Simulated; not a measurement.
# Ti, PBE +U with spin-orbit coupling: a self-consistent calculation at fixed positions

Program: an electronic-structure code (development build), plane waves with its own PAW datasets. The cell is a known structure type with other elements put in, at an estimated volume. It was generated, and needn't be a real material.

## Input

Lengths are in Å, energies in eV and positions fractional. Keys for the starting density, mixing and convergence are left out.

```yaml
crystal:
  lattice:
    - [0.0, 2.640568, 0.0]
    - [2.640568, 0.0, 0.0]
    - [1.320284, 1.320284, -2.419919]
  atoms:
    - { symbol: Ti, position: [0.0, 0.0, 0.0], spin: 1, spin_axis: [0.0, 1.0, 0.0] }
kpoints:
  mp_grid: { grid: [8, 8, 7], shift: [0.0, 0.0, 0.0] }
magnetization:
  noncollinear: true
  spin_orbit: true
scf:
  occupations: { method: fermi_dirac }
hamiltonian:
  pseudopotentials: { kind: paw_fr }
  xc: pbe
  hubbard:
    projectors: all-electron-ortho-atomic
    sites: [{ species: Ti, l: d, u: 1.91, j: 0.88 }]
basis:
  ecutwfc: 420
```

## Result

- Free energy: -2498.6099 eV per cell, -2498.6099 eV per atom (its zero depends on the PAW datasets)
- Energy extrapolated to zero smearing: -2498.5895 eV per cell
- Valence electrons: 12
- k-points at the start of the run: 226
- Spin: spinor wavefunctions
- Total spin moment of the cell: about (0.0, 1.0, 0.0) μB

Electrons near each atom are the smooth valence density's integral over a sphere (radii in Å: Ti 1.40). The spheres may overlap, only waves up to 11 Å⁻¹ are summed, and the values aren't ionic charges. The spin moments are the program's own, under a smooth weight round each atom that overlaps its neighbours', so an atom can show some of a neighbour's spin and they needn't add up to the total.

| Atom | Electrons | Spin moment (x, y, z), μB |
|---|---|---|
| Ti 1 | 11.00 | 0.00, 0.70, 0.00 |

Eigenvalues of the Hubbard occupation matrices (spin and orbital together):

- Ti 1 3d: 0.05 0.16 0.29 0.29 0.29 0.30 0.33 0.34 0.41 0.59

Long-wave Fourier components of the smooth valence density, as its integral over the cell times exp(-iG·r), in electrons:

| h k l | d, Å | Re | Im |
|---|---|---|---|
| 0 0 1 | 2.420 | 5.97 | 0.00 |
| 0 1 0 | 2.318 | 5.71 | 0.00 |
| 0 1 1 | 2.318 | 5.71 | 0.00 |
| 1 0 0 | 2.318 | 5.71 | 0.00 |
| 1 0 1 | 2.318 | 5.71 | 0.00 |
| 1 1 1 | 1.867 | 4.42 | 0.00 |
| 1 -1 0 | 1.867 | 4.42 | 0.00 |
| 1 1 0 | 1.478 | 2.94 | 0.00 |
| 1 1 2 | 1.478 | 2.94 | 0.00 |
| 1 -1 1 | 1.478 | 2.94 | 0.00 |
| 1 -1 -1 | 1.478 | 2.94 | 0.00 |
| 0 1 2 | 1.377 | 2.49 | 0.00 |
| 0 1 -1 | 1.377 | 2.49 | 0.00 |
| 1 0 2 | 1.377 | 2.49 | 0.00 |

This state isn't known to be the ground state.
